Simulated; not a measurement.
# Y6FeS2, a composed functional: a self-consistent calculation at fixed positions

Program: an electronic-structure code (development build), plane waves with its own PAW datasets. The cell is a known structure type with other elements put in, at an estimated volume. It was generated, and needn't be a real material.

## Input

Lengths are in Å, energies in eV and positions fractional. Keys for the starting density, mixing and convergence are left out.

```yaml
crystal:
  lattice:
    - [7.964557, 0.0, 0.0]
    - [-3.982278, 6.897513, 0.0]
    - [0.0, 0.0, 4.093575]
  atoms:
    - { symbol: "Y", position: [0.236, 0.0, 0.0] }
    - { symbol: "Y", position: [0.764, 0.764, 0.0] }
    - { symbol: "Y", position: [0.0, 0.236, 0.0] }
    - { symbol: "Y", position: [0.597, 0.0, 0.5] }
    - { symbol: "Y", position: [0.403, 0.403, 0.5] }
    - { symbol: "Y", position: [0.0, 0.597, 0.5] }
    - { symbol: Fe, position: [0.0, 0.0, 0.5] }
    - { symbol: S, position: [0.3333, 0.6667, 0.0] }
    - { symbol: S, position: [0.6667, 0.3333, 0.0] }
kpoints:
  mp_grid: { grid: [3, 3, 5], shift: [0.0, 0.0, 0.5] }
magnetization:
  spin_polarized: false
scf:
  occupations: { method: cold, width: 0.0259 }
  lower_state_search: "off"
hamiltonian:
  pseudopotentials: { kind: paw }
  xc: { exchange: { b88: 0.56, pbe: 0.44 }, correlation: pbe }
basis:
  ecutwfc: 420
```

## Result

- Free energy: -29436.6609 eV per cell, -3270.7401 eV per atom (its zero depends on the PAW datasets)
- Energy extrapolated to zero smearing: -29436.6607 eV per cell
- Valence electrons: 94
- k-points at the start of the run: 12
- Spin: not polarised

Electrons near each atom are the smooth valence density's integral over a sphere (radii in Å: Y 1.40, Fe 1.40, S 1.32). The spheres may overlap, only waves up to 11 Å⁻¹ are summed, and the values aren't ionic charges.

| Atom | Electrons |
|---|---|
| Y 1 | 9.00 |
| Y 2 | 9.00 |
| Y 3 | 9.00 |
| Y 4 | 8.82 |
| Y 5 | 8.82 |
| Y 6 | 8.82 |
| Fe 7 | 15.70 |
| S 8 | 5.24 |
| S 9 | 5.24 |

Long-wave Fourier components of the smooth valence density, as its integral over the cell times exp(-iG·r), in electrons:

| h k l | d, Å | Re | Im |
|---|---|---|---|
| 0 1 0 | 6.897 | 15.0 | 0.00 |
| 1 0 0 | 6.897 | 15.0 | 0.00 |
| 1 -1 0 | 6.897 | 15.0 | 0.00 |
| 0 0 1 | 4.094 | -5.49 | 0.00 |
| 1 1 0 | 3.982 | 6.17 | 1.78 |
| 2 -1 0 | 3.982 | 6.17 | -1.78 |
| 1 -2 0 | 3.982 | 6.17 | 1.78 |
| 0 1 1 | 3.520 | -4.57 | 0.00 |
| 0 1 -1 | 3.520 | -4.57 | 0.00 |
| 1 0 1 | 3.520 | -4.57 | 0.00 |
| 1 0 -1 | 3.520 | -4.57 | 0.00 |
| 1 -1 1 | 3.520 | -4.57 | 0.00 |
| 1 -1 -1 | 3.520 | -4.57 | 0.00 |
| 0 2 0 | 3.449 | 13.3 | 0.00 |

This state isn't known to be the ground state.
